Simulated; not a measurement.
# O8Mg2Na4Si2, PBE: a self-consistent calculation at fixed positions

Program: an electronic-structure code (development build), plane waves with its own PAW datasets. The cell is a slab in vacuum. It was generated, and needn't be a real material.

## Input

Lengths are in Å, energies in eV and positions fractional. Keys for the starting density, mixing and convergence are left out.

```yaml
crystal:
  lattice:
    - [5.118167, 0.0, 0.0]
    - [0.059925, 6.817421, 0.0]
    - [0.0, 0.0, 22.58487043]
  atoms:
    - { symbol: O, position: [0.423591, 0.713698, 0.52311] }
    - { symbol: O, position: [0.935879, 0.211597, 0.47632412] }
    - { symbol: O, position: [0.318562, 0.260393, 0.54997555] }
    - { symbol: O, position: [0.805011, 0.769613, 0.44650053] }
    - { symbol: Mg, position: [0.984761, 0.013785, 0.42009229] }
    - { symbol: Mg, position: [0.497428, 0.482734, 0.57280335] }
    - { symbol: O, position: [0.377555, 0.938317, 0.43258404] }
    - { symbol: O, position: [0.832733, 0.431445, 0.56457095] }
    - { symbol: O, position: [0.431298, 0.563037, 0.42173862] }
    - { symbol: O, position: [0.910878, 0.056101, 0.57990771] }
    - { symbol: Na, position: [0.015747, 0.479665, 0.42580909] }
    - { symbol: Na, position: [0.49081, 0.986329, 0.56853285] }
    - { symbol: Na, position: [0.99339, 0.754463, 0.53700864] }
    - { symbol: Na, position: [0.476719, 0.267346, 0.4587045] }
    - { symbol: Si, position: [0.994338, 0.245134, 0.54337237] }
    - { symbol: Si, position: [0.483015, 0.754404, 0.45305091] }
kpoints:
  mp_grid: { grid: [4, 3, 1], shift: [0.5, 0.5, 0.0] }
magnetization:
  spin_polarized: false
scf:
  occupations: { method: fermi_dirac }
hamiltonian:
  pseudopotentials: { kind: paw }
  xc: pbe
basis:
  ecutwfc: 420
```

## Result

- Free energy: -15616.7399 eV per cell, -976.0462 eV per atom (its zero depends on the PAW datasets)
- Energy extrapolated to zero smearing: -15616.7396 eV per cell
- Valence electrons: 112
- k-points at the start of the run: 6
- Spin: not polarised

Electrons near each atom are the smooth valence density's integral over a sphere (radii in Å: O 0.95, Mg 1.40, Na 1.40, Si 1.40). The spheres may overlap, only waves up to 11 Å⁻¹ are summed, and the values aren't ionic charges.

| Atom | Electrons |
|---|---|
| O 1 | 5.88 |
| O 2 | 5.94 |
| O 3 | 5.88 |
| O 4 | 5.83 |
| Mg 5 | 9.47 |
| Mg 6 | 10.17 |
| O 7 | 5.98 |
| O 8 | 5.92 |
| O 9 | 5.91 |
| O 10 | 5.82 |
| Na 11 | 8.49 |
| Na 12 | 8.60 |
| Na 13 | 8.49 |
| Na 14 | 8.52 |
| Si 15 | 7.88 |
| Si 16 | 8.84 |

Long-wave Fourier components of the smooth valence density, as its integral over the cell times exp(-iG·r), in electrons:

| h k l | d, Å | Re | Im |
|---|---|---|---|
| 0 0 1 | 22.585 | -103 | -1.13 |
| 0 0 2 | 11.292 | 78.9 | 1.69 |
| 0 0 3 | 7.528 | -44.9 | -1.34 |
| 0 1 0 | 6.817 | 0.17 | -1.92 |
| 0 1 1 | 6.527 | 3.14 | 1.29 |
| 0 1 -1 | 6.527 | -3.18 | 2.12 |
| 0 1 2 | 5.836 | -5.41 | -0.12 |
| 0 1 -2 | 5.836 | 4.64 | -2.12 |
| 0 0 4 | 5.646 | 8.76 | 0.08 |
| 1 0 0 | 5.118 | -1.89 | -0.07 |
| 0 1 3 | 5.053 | 5.56 | -1.52 |
| 0 1 -3 | 5.053 | -3.92 | 2.09 |
| 1 0 1 | 4.991 | -0.46 | -4.14 |
| 1 0 -1 | 4.991 | 4.33 | 4.52 |

This state isn't known to be the ground state.
